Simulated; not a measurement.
# Br6Y4N2, BLYP: a self-consistent calculation at fixed positions

Program: an electronic-structure code (development build), plane waves with its own PAW datasets. The cell is a known structure type with other elements put in, then strained and with its atoms displaced. It was generated, and needn't be a real material.

## Input

Lengths are in Å, energies in eV and positions fractional. Keys for the starting density, mixing and convergence are left out.

```yaml
crystal:
  lattice:
    - [0.012769, 4.143448, 0.061525]
    - [7.890643, -2.046478, -0.085811]
    - [-2.822608, 1.919812, -9.482545]
  atoms:
    - { symbol: Br, position: [0.780106, 0.672883, 0.124126] }
    - { symbol: Br, position: [0.215215, 0.342842, 0.8875] }
    - { symbol: Br, position: [0.90774, 0.637665, 0.758541] }
    - { symbol: Br, position: [0.072565, 0.35762, 0.2566] }
    - { symbol: Br, position: [0.657343, 0.825648, 0.480565] }
    - { symbol: Br, position: [0.339938, 0.171274, 0.521452] }
    - { symbol: "Y", position: [0.137404, 0.968967, 0.707027] }
    - { symbol: "Y", position: [0.846985, 0.030927, 0.291122] }
    - { symbol: "N", position: [0.614783, 0.009323, 0.824314] }
    - { symbol: "N", position: [0.399757, 0.993763, 0.164899] }
    - { symbol: "Y", position: [0.409687, 0.782958, 0.947476] }
    - { symbol: "Y", position: [0.567759, 0.22989, 0.04967] }
kpoints:
  mp_grid: { grid: [5, 3, 2], shift: [0.5, 0.5, 0.0] }
magnetization:
  spin_polarized: false
scf:
  occupations: { method: fermi_dirac }
  lower_state_search: "off"
hamiltonian:
  pseudopotentials: { kind: paw }
  xc: blyp
basis:
  ecutwfc: 420
```

## Result

- Free energy: -33005.6180 eV per cell, -2750.4682 eV per atom (its zero depends on the PAW datasets)
- Energy extrapolated to zero smearing: -33005.6179 eV per cell
- Valence electrons: 96
- k-points at the start of the run: 16
- Spin: not polarised

Electrons near each atom are the smooth valence density's integral over a sphere (radii in Å: Br 1.40, Y 1.40, N 1.02). The spheres may overlap, only waves up to 11 Å⁻¹ are summed, and the values aren't ionic charges.

| Atom | Electrons |
|---|---|
| Br 1 | 6.18 |
| Br 2 | 6.18 |
| Br 3 | 6.20 |
| Br 4 | 6.20 |
| Br 5 | 6.18 |
| Br 6 | 6.18 |
| Y 7 | 8.87 |
| Y 8 | 8.87 |
| N 9 | 4.77 |
| N 10 | 4.78 |
| Y 11 | 8.90 |
| Y 12 | 8.85 |

Long-wave Fourier components of the smooth valence density, as its integral over the cell times exp(-iG·r), in electrons:

| h k l | d, Å | Re | Im |
|---|---|---|---|
| 0 0 1 | 9.530 | 15.1 | 0.02 |
| 0 1 0 | 7.585 | 23.0 | 0.05 |
| 0 1 -1 | 6.952 | 2.31 | 0.01 |
| 0 1 1 | 5.264 | -14.4 | 0.25 |
| 0 0 2 | 4.765 | -5.24 | 0.48 |
| 0 1 -2 | 4.661 | -4.55 | 0.58 |
| 1 0 0 | 3.991 | -6.00 | 0.32 |
| 1 -1 1 | 3.949 | -3.05 | -0.76 |
| 0 2 -1 | 3.918 | -7.97 | 0.10 |
| 1 -1 0 | 3.878 | -0.33 | -0.03 |
| 1 0 1 | 3.831 | -0.95 | -0.41 |
| 0 2 0 | 3.793 | -1.98 | 1.08 |
| 0 1 2 | 3.608 | -6.68 | -1.37 |
| 1 0 -1 | 3.548 | -19.1 | -1.09 |

This state isn't known to be the ground state.
